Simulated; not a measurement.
# Ir3, a composed functional: a self-consistent calculation at fixed positions

Program: an electronic-structure code (development build), plane waves with its own PAW datasets. The cell is a crystal's, with a point defect. It was generated, and needn't be a real material.

## Input

Lengths are in Å, energies in eV and positions fractional. Keys for the starting density, mixing and convergence are left out.

```yaml
crystal:
  lattice:
    - [3.874556, -0.064852, -0.07884]
    - [-0.064852, 3.762935, -0.04645]
    - [-0.07884, -0.04645, 3.947771]
  atoms:
    - { symbol: Ir, position: [0.013354, 0.511428, 0.539524] }
    - { symbol: Ir, position: [0.481447, 0.983288, 0.494114] }
    - { symbol: Ir, position: [0.487112, 0.507146, 0.999954] }
kpoints:
  mp_grid: { grid: [5, 5, 5], shift: [0.0, 0.0, 0.0] }
magnetization:
  spin_polarized: false
scf:
  occupations: { method: fermi_dirac }
  lower_state_search: "off"
hamiltonian:
  pseudopotentials: { kind: paw }
  xc: { exchange: rpw86, correlation: pbe }
basis:
  ecutwfc: 420
```

## Result

- Free energy: -36034.4012 eV per cell, -12011.4671 eV per atom (its zero depends on the PAW datasets)
- Energy extrapolated to zero smearing: -36034.3002 eV per cell
- Valence electrons: 51
- k-points at the start of the run: 63
- Spin: not polarised

Electrons near each atom are the smooth valence density's integral over a sphere (radii in Å: Ir 1.40). The spheres may overlap, only waves up to 11 Å⁻¹ are summed, and the values aren't ionic charges.

| Atom | Electrons |
|---|---|
| Ir 1 | 15.90 |
| Ir 2 | 15.92 |
| Ir 3 | 15.86 |

Long-wave Fourier components of the smooth valence density, as its integral over the cell times exp(-iG·r), in electrons:

| h k l | d, Å | Re | Im |
|---|---|---|---|
| 0 0 1 | 3.944 | -11.8 | 2.56 |
| 1 0 0 | 3.870 | -11.9 | -3.41 |
| 0 1 0 | 3.760 | -11.8 | 2.64 |
| 1 0 -1 | 2.821 | -9.10 | -1.49 |
| 0 1 -1 | 2.757 | -9.10 | 1.38 |
| 1 -1 0 | 2.745 | -9.01 | 1.19 |
| 1 0 1 | 2.708 | -8.40 | 3.54 |
| 0 1 1 | 2.688 | -9.08 | -3.67 |
| 1 1 0 | 2.651 | -8.28 | -0.24 |
| 1 -1 -1 | 2.264 | 20.7 | 2.35 |
| 1 1 -1 | 2.249 | 20.5 | 2.16 |
| 1 -1 1 | 2.242 | 20.3 | -0.56 |
| 1 1 1 | 2.155 | 18.6 | -0.66 |
| 0 0 2 | 1.972 | 15.9 | -2.20 |

This state isn't known to be the ground state.
